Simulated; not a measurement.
# BaF2, a composed functional: a self-consistent calculation at fixed positions

Program: an electronic-structure code (development build), plane waves with its own PAW datasets. The cell is a known structure type with other elements put in, at an estimated volume. It was generated, and needn't be a real material.

## Input

Lengths are in Å, energies in eV and positions fractional. Keys for the starting density, mixing and convergence are left out.

```yaml
crystal:
  lattice:
    - [0.0, 3.935385, 0.0]
    - [3.935385, 0.0, 0.0]
    - [1.967693, 1.967693, -3.524148]
  atoms:
    - { symbol: Ba, position: [0.0, 0.0, 0.0] }
    - { symbol: F, position: [0.404, 0.404, 0.192] }
    - { symbol: F, position: [0.596, 0.596, 0.808] }
kpoints:
  mp_grid: { grid: [5, 5, 5], shift: [0.0, 0.0, 0.5] }
magnetization:
  spin_polarized: false
scf:
  occupations: { method: fermi_dirac }
  lower_state_search: "off"
hamiltonian:
  pseudopotentials: { kind: paw }
  xc: { exchange: { b88: 0.39, rpw86: 0.61 }, correlation: lyp }
basis:
  ecutwfc: 420
```

## Result

- Free energy: -7612.0989 eV per cell, -2537.3663 eV per atom (its zero depends on the PAW datasets)
- Energy extrapolated to zero smearing: -7612.0795 eV per cell
- Valence electrons: 24
- k-points at the start of the run: 18
- Spin: not polarised

Electrons near each atom are the smooth valence density's integral over a sphere (radii in Å: Ba 1.40, F 0.96). The spheres may overlap, only waves up to 11 Å⁻¹ are summed, and the values aren't ionic charges.

| Atom | Electrons |
|---|---|
| Ba 1 | 7.38 |
| F 2 | 7.01 |
| F 3 | 7.01 |

Long-wave Fourier components of the smooth valence density, as its integral over the cell times exp(-iG·r), in electrons:

| h k l | d, Å | Re | Im |
|---|---|---|---|
| 0 0 1 | 3.524 | 8.32 | 0.00 |
| 0 1 1 | 3.436 | -5.21 | 0.00 |
| 1 0 1 | 3.436 | -5.21 | 0.00 |
| 0 1 0 | 3.436 | -5.21 | 0.00 |
| 1 0 0 | 3.436 | -5.21 | 0.00 |
| 1 1 1 | 2.783 | 13.5 | 0.00 |
| 1 -1 0 | 2.783 | 13.5 | 0.00 |
| 1 1 0 | 2.184 | 4.42 | 0.00 |
| 1 1 2 | 2.184 | 4.42 | 0.00 |
| 1 -1 1 | 2.184 | 4.42 | 0.00 |
| 1 -1 -1 | 2.184 | 4.42 | 0.00 |
| 0 1 2 | 2.017 | 3.09 | 0.00 |
| 0 1 -1 | 2.017 | 3.09 | 0.00 |
| 1 0 2 | 2.017 | 3.09 | 0.00 |

This state isn't known to be the ground state.
